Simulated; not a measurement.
# BiKF6, PBEsol: a self-consistent calculation at fixed positions

Program: an electronic-structure code (development build), plane waves with its own PAW datasets. The cell is a known structure type with other elements put in, at an estimated volume, with no exact symmetry. It was generated, and needn't be a real material.

## Input

Lengths are in Å, energies in eV and positions fractional. Keys for the starting density, mixing and convergence are left out.

```yaml
crystal:
  lattice:
    - [3.83951659, 2.16696848, 2.52651755]
    - [-3.89469973, 2.21249062, 2.56889724]
    - [0.01183151, -4.47950568, 2.63239779]
  atoms:
    - { symbol: Bi, position: [0.998611, 0.009916, 0.009918] }
    - { symbol: K, position: [0.499744, 0.499769, 0.483743] }
    - { symbol: F, position: [0.666925, 0.790443, 0.117838] }
    - { symbol: F, position: [0.094052, 0.709938, 0.814824] }
    - { symbol: F, position: [0.747314, 0.111946, 0.710458] }
    - { symbol: F, position: [0.266336, 0.199728, 0.894892] }
    - { symbol: F, position: [0.875488, 0.285385, 0.194091] }
    - { symbol: F, position: [0.244008, 0.918636, 0.301041] }
kpoints:
  mp_grid: { grid: [4, 4, 4], shift: [0.0, 0.0, 0.0] }
magnetization:
  spin_polarized: false
scf:
  occupations: { method: tetrahedron }
  lower_state_search: "off"
hamiltonian:
  pseudopotentials: { kind: paw }
  xc: pbesol
basis:
  ecutwfc: 420
```

## Result

- Free energy: -18559.7650 eV per cell, -2319.9706 eV per atom (its zero depends on the PAW datasets)
- Valence electrons: 66
- k-points at the start of the run: 36
- Spin: not polarised

Electrons near each atom are the smooth valence density's integral over a sphere (radii in Å: Bi 1.40, K 1.40, F 0.96). The spheres may overlap, only waves up to 11 Å⁻¹ are summed, and the values aren't ionic charges.

| Atom | Electrons |
|---|---|
| Bi 1 | 14.11 |
| K 2 | 7.78 |
| F 3 | 6.66 |
| F 4 | 6.74 |
| F 5 | 6.68 |
| F 6 | 6.85 |
| F 7 | 6.78 |
| F 8 | 6.70 |

Long-wave Fourier components of the smooth valence density, as its integral over the cell times exp(-iG·r), in electrons:

| h k l | d, Å | Re | Im |
|---|---|---|---|
| 0 0 1 | 5.113 | 15.4 | -1.80 |
| 0 1 0 | 5.064 | 15.5 | -1.61 |
| 1 0 0 | 4.987 | 10.4 | 0.31 |
| 0 1 -1 | 3.874 | 11.1 | 0.07 |
| 1 -1 0 | 3.867 | 8.97 | 0.86 |
| 1 0 -1 | 3.834 | 13.5 | -2.18 |
| 0 1 1 | 3.374 | 15.9 | -0.88 |
| 1 0 1 | 3.354 | 17.3 | 1.66 |
| 1 1 0 | 3.306 | 14.4 | -3.06 |
| 1 -1 1 | 3.087 | 9.59 | 0.57 |
| 1 -1 -1 | 3.082 | 6.64 | 2.91 |
| 1 1 -1 | 3.033 | 12.5 | -0.45 |
| 1 1 1 | 2.575 | -21.4 | -2.33 |
| 0 0 2 | 2.557 | -3.12 | 0.94 |

This state isn't known to be the ground state.
